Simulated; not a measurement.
# Be2O2, PBEsol: a self-consistent calculation at fixed positions

Program: an electronic-structure code (development build), plane waves with its own PAW datasets. The cell is strained, with displaced atoms. It was generated, and needn't be a real material.

## Input

Lengths are in Å, energies in eV and positions fractional. Keys for the starting density, mixing and convergence are left out.

```yaml
crystal:
  lattice:
    - [2.729341, -0.018929, 0.006714]
    - [-1.381064, 2.382389, 0.005808]
    - [0.010904, 0.017185, 4.478419]
  atoms:
    - { symbol: Be, position: [0.376192, 0.743357, 0.0247] }
    - { symbol: Be, position: [0.616247, 0.312372, 0.517266] }
    - { symbol: O, position: [0.353569, 0.629777, 0.39652] }
    - { symbol: O, position: [0.643524, 0.379449, 0.862041] }
kpoints:
  mp_grid: { grid: [8, 7, 4], shift: [0.5, 0.0, 0.0] }
magnetization:
  spin_polarized: false
scf:
  occupations: { method: methfessel_paxton, width: 0.0148 }
  lower_state_search: "off"
hamiltonian:
  pseudopotentials: { kind: paw }
  xc: pbesol
basis:
  ecutwfc: 420
```

## Result

- Free energy: -1307.7945 eV per cell, -326.9486 eV per atom (its zero depends on the PAW datasets)
- Energy extrapolated to zero smearing: -1307.7945 eV per cell
- Valence electrons: 16
- k-points at the start of the run: 112
- Spin: not polarised

Electrons near each atom are the smooth valence density's integral over a sphere (radii in Å: Be 1.31, O 0.95). The spheres may overlap, only waves up to 11 Å⁻¹ are summed, and the values aren't ionic charges.

| Atom | Electrons |
|---|---|
| Be 1 | 3.59 |
| Be 2 | 4.77 |
| O 3 | 5.90 |
| O 4 | 5.87 |

Long-wave Fourier components of the smooth valence density, as the integral over the cell of the density times exp(-iG·r), in electrons:

| h k l | d, Å | Re | Im |
|---|---|---|---|
| 0 0 1 | 4.478 | -0.82 | 0.82 |
| 1 -1 0 | 2.380 | -1.17 | -0.09 |
| 0 1 0 | 2.373 | -5.46 | 0.15 |
| 1 0 0 | 2.352 | -4.97 | -0.04 |
| 0 0 2 | 2.239 | 0.72 | 6.84 |
| 0 1 1 | 2.103 | 3.52 | -3.56 |
| 1 -1 1 | 2.102 | 4.67 | -4.35 |
| 1 -1 -1 | 2.101 | -4.30 | -4.55 |
| 0 1 -1 | 2.090 | -2.86 | -2.66 |
| 1 0 1 | 2.089 | -3.25 | 3.18 |
| 1 0 -1 | 2.075 | 3.79 | 3.83 |
| 0 1 2 | 1.635 | -0.22 | -2.30 |
| 1 -1 2 | 1.631 | 0.03 | 0.44 |
| 1 -1 -2 | 1.631 | -0.07 | 1.42 |

This state isn't known to be the ground state.
